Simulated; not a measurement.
# Eu4Pd4Ge3Sn, a composed functional: a self-consistent calculation at fixed positions

Program: an electronic-structure code (development build), plane waves with its own PAW datasets. The cell is a crystal's, with a point defect. It was generated, and needn't be a real material.

## Input

Lengths are in Å, energies in eV and positions fractional. Keys for the starting density, mixing and convergence are left out.

```yaml
crystal:
  lattice:
    - [6.529365, -0.000529, 0.139301]
    - [-0.000525, 6.011857, -0.173799]
    - [-2.45208, -0.198531, 6.972543]
  atoms:
    - { symbol: Eu, position: [0.294985, 0.120336, 0.12425] }
    - { symbol: Eu, position: [0.135564, 0.609651, 0.338322] }
    - { symbol: Eu, position: [0.683633, 0.869609, 0.870813] }
    - { symbol: Eu, position: [0.828466, 0.347408, 0.618663] }
    - { symbol: Pd, position: [0.949408, 0.084081, 0.334194] }
    - { symbol: Pd, position: [0.620105, 0.622536, 0.143802] }
    - { symbol: Pd, position: [0.085836, 0.872331, 0.674502] }
    - { symbol: Pd, position: [0.417273, 0.378237, 0.810932] }
    - { symbol: Ge, position: [0.282153, 0.077811, 0.560309] }
    - { symbol: Sn, position: [0.146477, 0.642892, 0.980511] }
    - { symbol: Ge, position: [0.669975, 0.876727, 0.439507] }
    - { symbol: Ge, position: [0.810025, 0.393751, 0.038741] }
kpoints:
  mp_grid: { grid: [3, 3, 3], shift: [0.0, 0.5, 0.5] }
magnetization:
  spin_polarized: false
scf:
  occupations: { method: fermi_dirac }
  lower_state_search: "off"
hamiltonian:
  pseudopotentials: { kind: paw }
  xc: { exchange: { slater: 0.81, rpw86: 0.19 }, correlation: lyp }
basis:
  ecutwfc: 420
```

## Result

- Free energy: -79998.9317 eV per cell, -6666.5776 eV per atom (its zero depends on the PAW datasets)
- Energy extrapolated to zero smearing: -79997.1724 eV per cell
- Valence electrons: 196
- k-points at the start of the run: 14
- Spin: not polarised

Electrons near each atom are the smooth valence density's integral over a sphere (radii in Å: Eu 1.40, Pd 1.40, Ge 1.40, Sn 1.40). The spheres may overlap, only waves up to 11 Å⁻¹ are summed, and the values aren't ionic charges.

| Atom | Electrons |
|---|---|
| Eu 1 | 14.72 |
| Eu 2 | 14.88 |
| Eu 3 | 14.78 |
| Eu 4 | 14.73 |
| Pd 5 | 17.44 |
| Pd 6 | 17.61 |
| Pd 7 | 17.52 |
| Pd 8 | 17.29 |
| Ge 9 | 13.50 |
| Sn 10 | 12.54 |
| Ge 11 | 12.96 |
| Ge 12 | 13.43 |

Long-wave Fourier components of the smooth valence density, as its integral over the cell times exp(-iG·r), in electrons:

| h k l | d, Å | Re | Im |
|---|---|---|---|
| 0 0 1 | 7.015 | 3.51 | -1.06 |
| 1 0 0 | 6.205 | 13.3 | 1.79 |
| 0 1 0 | 6.005 | 5.56 | 6.06 |
| 1 0 -1 | 5.593 | -26.6 | 12.1 |
| 0 1 -1 | 4.696 | -36.9 | 2.11 |
| 0 1 1 | 4.438 | -26.2 | 5.70 |
| 1 -1 0 | 4.356 | 13.2 | -11.1 |
| 1 1 0 | 4.276 | 3.16 | -7.03 |
| 1 1 -1 | 4.153 | 10.5 | -6.85 |
| 1 0 1 | 4.061 | -15.3 | -3.37 |
| 1 -1 -1 | 4.035 | -13.8 | -4.66 |
| 1 0 -2 | 3.567 | 5.33 | 8.62 |
| 0 0 2 | 3.507 | 2.60 | -6.78 |
| 1 -1 1 | 3.437 | 20.6 | -5.85 |

This state isn't known to be the ground state.
